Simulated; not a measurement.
# OsF6Y2Na, a composed functional: a self-consistent calculation at fixed positions

Program: an electronic-structure code (development build), plane waves with its own PAW datasets. The cell is a known structure type with other elements put in, at an estimated volume. It was generated, and needn't be a real material.

## Input

Lengths are in Å, energies in eV and positions fractional. Keys for the starting density, mixing and convergence are left out.

```yaml
crystal:
  lattice:
    - [0.0, 3.948186, 3.948186]
    - [3.948186, 0.0, 3.948186]
    - [3.948186, 3.948186, 0.0]
  atoms:
    - { symbol: Os, position: [0.0, 0.0, 0.0] }
    - { symbol: F, position: [0.7716, 0.2284, 0.2284] }
    - { symbol: F, position: [0.2284, 0.7716, 0.2284] }
    - { symbol: F, position: [0.2284, 0.7716, 0.7716] }
    - { symbol: F, position: [0.7716, 0.2284, 0.7716] }
    - { symbol: F, position: [0.2284, 0.2284, 0.7716] }
    - { symbol: F, position: [0.7716, 0.7716, 0.2284] }
    - { symbol: "Y", position: [0.25, 0.25, 0.25] }
    - { symbol: "Y", position: [0.75, 0.75, 0.75] }
    - { symbol: Na, position: [0.5, 0.5, 0.5] }
kpoints:
  mp_grid: { grid: [4, 4, 4], shift: [0.0, 0.0, 0.0] }
magnetization:
  spin_polarized: false
scf:
  occupations: { method: methfessel_paxton, width: 0.0521 }
  lower_state_search: "off"
hamiltonian:
  pseudopotentials: { kind: paw }
  xc: { exchange: r2scan, correlation: pbesol }
basis:
  ecutwfc: 500
```

## Result

- Free energy: -25498.0744 eV per cell, -2549.8074 eV per atom (its zero depends on the PAW datasets)
- Energy extrapolated to zero smearing: -25498.0729 eV per cell
- Valence electrons: 89
- k-points at the start of the run: 8
- Spin: not polarised

Electrons near each atom are the smooth valence density's integral over a sphere (radii in Å: Os 1.40, F 0.96, Y 1.40, Na 1.40). The spheres may overlap, only waves up to 11 Å⁻¹ are summed, and the values aren't ionic charges.

| Atom | Electrons |
|---|---|
| Os 1 | 17.66 |
| F 2 | 6.92 |
| F 3 | 6.92 |
| F 4 | 6.92 |
| F 5 | 6.92 |
| F 6 | 6.92 |
| F 7 | 6.92 |
| Y 8 | 8.87 |
| Y 9 | 8.87 |
| Na 10 | 8.83 |

Long-wave Fourier components of the smooth valence density, as its integral over the cell times exp(-iG·r), in electrons:

| h k l | d, Å | Re | Im |
|---|---|---|---|
| 0 0 1 | 4.559 | 9.77 | 0.00 |
| 0 1 0 | 4.559 | 9.77 | 0.00 |
| 1 0 0 | 4.559 | 9.77 | 0.00 |
| 1 1 1 | 4.559 | 9.77 | 0.00 |
| 0 1 1 | 3.948 | 17.6 | 0.00 |
| 1 0 1 | 3.948 | 17.6 | 0.00 |
| 1 1 0 | 3.948 | 17.6 | 0.00 |
| 0 1 -1 | 2.792 | 14.9 | 0.00 |
| 1 0 -1 | 2.792 | 14.9 | 0.00 |
| 1 1 2 | 2.792 | 14.9 | 0.00 |
| 1 -1 0 | 2.792 | 14.9 | 0.00 |
| 1 2 1 | 2.792 | 14.9 | 0.00 |
| 2 1 1 | 2.792 | 14.9 | 0.00 |
| 0 2 1 | 2.381 | -0.10 | 0.00 |

This state isn't known to be the ground state.
